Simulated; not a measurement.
# SbS4K3, HSE06: a self-consistent calculation at fixed positions

Program: an electronic-structure code (development build), plane waves with its own PAW datasets. The cell is a known structure type with other elements put in, at an estimated volume. It was generated, and needn't be a real material.

## Input

Lengths are in Å, energies in eV and positions fractional. Keys for the starting density, mixing and convergence are left out.

```yaml
crystal:
  lattice:
    - [-3.950655, 3.950655, 3.950655]
    - [3.950655, -3.950655, 3.950655]
    - [3.950655, 3.950655, -3.950655]
  atoms:
    - { symbol: Sb, position: [0.0, 0.0, 0.0] }
    - { symbol: S, position: [0.3804, 0.3804, 0.3804] }
    - { symbol: S, position: [0.6196, 0.0, 0.0] }
    - { symbol: S, position: [0.0, 0.0, 0.6196] }
    - { symbol: S, position: [0.0, 0.6196, 0.0] }
    - { symbol: K, position: [0.0, 0.5, 0.5] }
    - { symbol: K, position: [0.5, 0.0, 0.5] }
    - { symbol: K, position: [0.5, 0.5, 0.0] }
kpoints:
  mp_grid: { grid: [2, 2, 2], shift: [0, 0, 0] }
magnetization:
  spin_polarized: false
scf:
  occupations: { method: fermi_dirac, width: 0.0144 }
hamiltonian:
  pseudopotentials: { kind: paw }
  xc: hse06
basis:
  ecutwfc: 420
```

## Result

The hybrid ran on the mesh above. Its free energy and density were then corrected to a 3×3×3 mesh, by adding the change that a PBE run showed between the two meshes.

- Free energy: -14721.2366 eV per cell, -1840.1546 eV per atom (its zero depends on the PAW datasets)
- Valence electrons: 66
- k-points at the start of the run: 3
- Spin: not polarised

Electrons near each atom are the smooth valence density's integral over a sphere (radii in Å: Sb 1.40, S 1.32, K 1.40). The spheres may overlap, only waves up to 11 Å⁻¹ are summed, and the values aren't ionic charges.

| Atom | Electrons |
|---|---|
| Sb 1 | 12.82 |
| S 2 | 5.16 |
| S 3 | 5.16 |
| S 4 | 5.16 |
| S 5 | 5.16 |
| K 6 | 7.82 |
| K 7 | 7.82 |
| K 8 | 7.82 |

Long-wave Fourier components of the smooth valence density, as its integral over the cell times exp(-iG·r), in electrons:

| h k l | d, Å | Re | Im |
|---|---|---|---|
| 0 0 1 | 5.587 | 7.64 | 0.00 |
| 0 1 0 | 5.587 | 7.64 | 0.00 |
| 0 1 -1 | 5.587 | 7.64 | 0.00 |
| 1 0 0 | 5.587 | 7.64 | 0.00 |
| 1 0 -1 | 5.587 | 7.64 | 0.00 |
| 1 -1 0 | 5.587 | 7.64 | 0.00 |
| 1 1 -1 | 3.951 | 17.9 | 0.00 |
| 1 -1 1 | 3.951 | 17.9 | 0.00 |
| 1 -1 -1 | 3.951 | 17.9 | 0.00 |
| 0 2 -1 | 3.226 | 2.64 | -7.19 |
| 1 1 0 | 3.226 | 2.64 | 7.19 |
| 1 1 -2 | 3.226 | 2.64 | 7.19 |
| 2 0 -1 | 3.226 | 2.64 | -7.19 |
| 0 1 1 | 3.226 | 2.64 | 7.19 |

This state isn't known to be the ground state.
